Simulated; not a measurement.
# Mg6Pt2, PBE: a self-consistent calculation at fixed positions

Program: an electronic-structure code (development build), plane waves with its own PAW datasets. The cell matches entry 1523605 of the Crystallography Open Database, at 1.050 times its volume per atom.

## Input

Lengths are in Å, energies in eV and positions fractional. Keys for the starting density, mixing and convergence are left out.

```yaml
crystal:
  lattice:
    - [4.651932, 0.0, 0.0]
    - [-2.325966, 4.028693, 0.0]
    - [0.0, 0.0, 8.458243]
  atoms:
    - { symbol: Mg, position: [0.0, 0.0, 0.25] }
    - { symbol: Mg, position: [0.0, 0.0, 0.75] }
    - { symbol: Pt, position: [0.3333, 0.6667, 0.25] }
    - { symbol: Pt, position: [0.6666, 0.3333, 0.75] }
    - { symbol: Mg, position: [0.3333, 0.6667, 0.583] }
    - { symbol: Mg, position: [0.6666, 0.3333, 0.083] }
    - { symbol: Mg, position: [0.3333, 0.6667, 0.917] }
    - { symbol: Mg, position: [0.6667, 0.3334, 0.417] }
kpoints:
  mp_grid: { grid: [5, 5, 2], shift: [0.0, 0.0, 0.0] }
magnetization:
  spin_polarized: false
scf:
  occupations: { method: fermi_dirac }
  lower_state_search: "off"
hamiltonian:
  pseudopotentials: { kind: paw }
  xc: pbe
basis:
  ecutwfc: 420
```

## Result

- Free energy: -36593.3915 eV per cell, -4574.1739 eV per atom (its zero depends on the PAW datasets)
- Energy extrapolated to zero smearing: -36593.3279 eV per cell
- Valence electrons: 96
- k-points at the start of the run: 26
- Spin: not polarised

Electrons near each atom are the smooth valence density's integral over a sphere (radii in Å: Mg 1.40, Pt 1.40). The spheres may overlap, only waves up to 11 Å⁻¹ are summed, and the values aren't ionic charges.

| Atom | Electrons |
|---|---|
| Mg 1 | 9.08 |
| Mg 2 | 9.08 |
| Pt 3 | 16.98 |
| Pt 4 | 16.98 |
| Mg 5 | 8.97 |
| Mg 6 | 8.97 |
| Mg 7 | 8.97 |
| Mg 8 | 8.97 |

Long-wave Fourier components of the smooth valence density, as the integral over the cell of the density times exp(-iG·r), in electrons:

| h k l | d, Å | Re | Im |
|---|---|---|---|
| 0 0 2 | 4.229 | -27.8 | 0.00 |
| 0 1 0 | 4.029 | -13.6 | 0.00 |
| 1 0 0 | 4.029 | -13.6 | -0.01 |
| 1 -1 0 | 4.029 | -13.6 | -0.01 |
| 0 1 1 | 3.637 | 8.77 | 0.00 |
| 0 1 -1 | 3.637 | -8.76 | 0.00 |
| 1 0 1 | 3.637 | -8.77 | -0.01 |
| 1 0 -1 | 3.637 | 8.76 | 0.00 |
| 1 -1 1 | 3.637 | 8.76 | 0.00 |
| 1 -1 -1 | 3.637 | -8.76 | 0.00 |
| 0 1 2 | 2.917 | -10.5 | 0.00 |
| 0 1 -2 | 2.917 | -10.5 | 0.00 |
| 1 0 2 | 2.917 | -10.5 | 0.01 |
| 1 0 -2 | 2.917 | -10.5 | 0.00 |

This state isn't known to be the ground state.
